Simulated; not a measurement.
# AuTb2Si4Al6, PBE: a self-consistent calculation at fixed positions

Program: an electronic-structure code (development build), plane waves with its own PAW datasets. The cell is strained, with displaced atoms. It was generated, and needn't be a real material.

## Input

Lengths are in Å, energies in eV and positions fractional. Keys for the starting density, mixing and convergence are left out.

```yaml
crystal:
  lattice:
    - [2.111269, 3.663858, 0.002643]
    - [-2.06987, 3.639957, 0.009959]
    - [-0.043211, -2.405358, 17.015181]
  atoms:
    - { symbol: Au, position: [0.001899, 0.996171, 0.001288] }
    - { symbol: Tb, position: [0.436355, 0.439326, 0.304548] }
    - { symbol: Tb, position: [0.5613, 0.569109, 0.698153] }
    - { symbol: Si, position: [0.142523, 0.131801, 0.402404] }
    - { symbol: Si, position: [0.854341, 0.866137, 0.596561] }
    - { symbol: Al, position: [0.689274, 0.685506, 0.045504] }
    - { symbol: Al, position: [0.311995, 0.313543, 0.949101] }
    - { symbol: Al, position: [0.810842, 0.807707, 0.442469] }
    - { symbol: Al, position: [0.184208, 0.185586, 0.555889] }
    - { symbol: Si, position: [0.732751, 0.737396, 0.201976] }
    - { symbol: Si, position: [0.272696, 0.253473, 0.800151] }
    - { symbol: Al, position: [0.05154, 0.047997, 0.154415] }
    - { symbol: Al, position: [0.934693, 0.953924, 0.847332] }
kpoints:
  mp_grid: { grid: [5, 5, 1], shift: [0.5, 0.5, 0.5] }
magnetization:
  spin_polarized: false
scf:
  occupations: { method: fermi_dirac }
  lower_state_search: "off"
hamiltonian:
  pseudopotentials: { kind: paw }
  xc: pbe
basis:
  ecutwfc: 420
```

## Result

- Free energy: -38800.1883 eV per cell, -2984.6299 eV per atom (its zero depends on the PAW datasets)
- Energy extrapolated to zero smearing: -38799.3197 eV per cell
- Valence electrons: 91
- k-points at the start of the run: 13
- Spin: not polarised

Electrons near each atom are the smooth valence density's integral over a sphere (radii in Å: Au 1.40, Tb 1.40, Si 1.40, Al 1.40). The spheres may overlap, only waves up to 11 Å⁻¹ are summed, and the values aren't ionic charges.

| Atom | Electrons |
|---|---|
| Au 1 | 18.27 |
| Tb 2 | 16.91 |
| Tb 3 | 16.89 |
| Si 4 | 3.50 |
| Si 5 | 3.48 |
| Al 6 | 2.27 |
| Al 7 | 2.27 |
| Al 8 | 2.13 |
| Al 9 | 2.12 |
| Si 10 | 3.42 |
| Si 11 | 3.47 |
| Al 12 | 2.11 |
| Al 13 | 2.13 |

Long-wave Fourier components of the smooth valence density, as its integral over the cell times exp(-iG·r), in electrons:

| h k l | d, Å | Re | Im |
|---|---|---|---|
| 0 0 1 | 17.019 | 5.83 | -0.04 |
| 0 0 2 | 8.510 | -7.06 | 0.46 |
| 0 0 3 | 5.673 | 37.4 | -0.83 |
| 0 0 4 | 4.255 | 18.9 | -0.69 |
| 1 1 -1 | 3.642 | -6.76 | 0.69 |
| 1 0 0 | 3.637 | -7.50 | -0.23 |
| 1 1 0 | 3.617 | 26.7 | -0.22 |
| 1 0 -1 | 3.610 | 26.5 | 0.34 |
| 0 1 0 | 3.603 | -6.91 | 0.98 |
| 0 1 -1 | 3.573 | 26.4 | -0.03 |
| 1 1 -2 | 3.508 | 10.4 | 0.47 |
| 1 0 1 | 3.505 | 11.7 | -0.38 |
| 0 1 1 | 3.479 | 11.4 | 0.30 |
| 1 1 1 | 3.442 | 21.7 | -0.26 |

This state isn't known to be the ground state.
